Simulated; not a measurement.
# Bi2, r2SCAN: a self-consistent calculation at fixed positions

Program: an electronic-structure code (development build), plane waves with its own PAW datasets. The system is an isolated atom, molecule or cluster in a periodic box.

## Input

Lengths are in Å, energies in eV and positions fractional. Keys for the starting density, mixing and convergence are left out.

```yaml
crystal:
  lattice:
    - [14.300507, 0.0, 0.0]
    - [0.0, 11.151417, 0.0]
    - [0.0, 0.0, 10.05304]
  atoms:
    - { symbol: Bi, position: [0.050075, 0.83739, 0.816449] }
    - { symbol: Bi, position: [0.878475, 0.634876, 0.870616] }
kpoints:
  mp_grid: { grid: [1, 1, 1], shift: [0.0, 0.0, 0.0] }
magnetization:
  spin_polarized: false
scf:
  occupations: { method: cold, width: 0.1161 }
  lower_state_search: "off"
hamiltonian:
  pseudopotentials: { kind: paw }
  xc: r2scan
basis:
  ecutwfc: 500
```

## Result

- Free energy: -24817.7200 eV per cell, -12408.8600 eV per atom (its zero depends on the PAW datasets)
- Energy extrapolated to zero smearing: -24817.7200 eV per cell
- Valence electrons: 30
- k-points at the start of the run: 1
- Spin: not polarised

Electrons near each atom are the smooth valence density's integral over a sphere (radii in Å: Bi 1.40). The spheres may overlap, only waves up to 11 Å⁻¹ are summed, and the values aren't ionic charges.

| Atom | Electrons |
|---|---|
| Bi 1 | 12.61 |
| Bi 2 | 12.61 |

Long-wave Fourier components of the smooth valence density, as its integral over the cell times exp(-iG·r), in electrons:

| h k l | d, Å | Re | Im |
|---|---|---|---|
| 1 0 0 | 14.300 | 24.3 | 5.55 |
| 0 1 0 | 11.151 | -1.99 | 22.8 |
| 0 0 1 | 10.053 | 15.3 | 22.9 |
| 1 1 0 | 8.794 | -3.31 | 10.3 |
| 1 -1 0 | 8.794 | 3.73 | -27.0 |
| 1 0 1 | 8.224 | 8.96 | 23.6 |
| 1 0 -1 | 8.224 | 15.0 | -14.2 |
| 0 1 1 | 7.467 | -20.8 | 11.4 |
| 0 1 -1 | 7.467 | 14.4 | 11.5 |
| 2 0 0 | 7.150 | 11.3 | 5.45 |
| 1 1 1 | 6.619 | -13.3 | 3.78 |
| 1 1 -1 | 6.619 | 3.71 | 4.67 |
| 1 -1 1 | 6.619 | 22.2 | -10.8 |
| 1 -1 -1 | 6.619 | -19.1 | -16.9 |

This state isn't known to be the ground state.
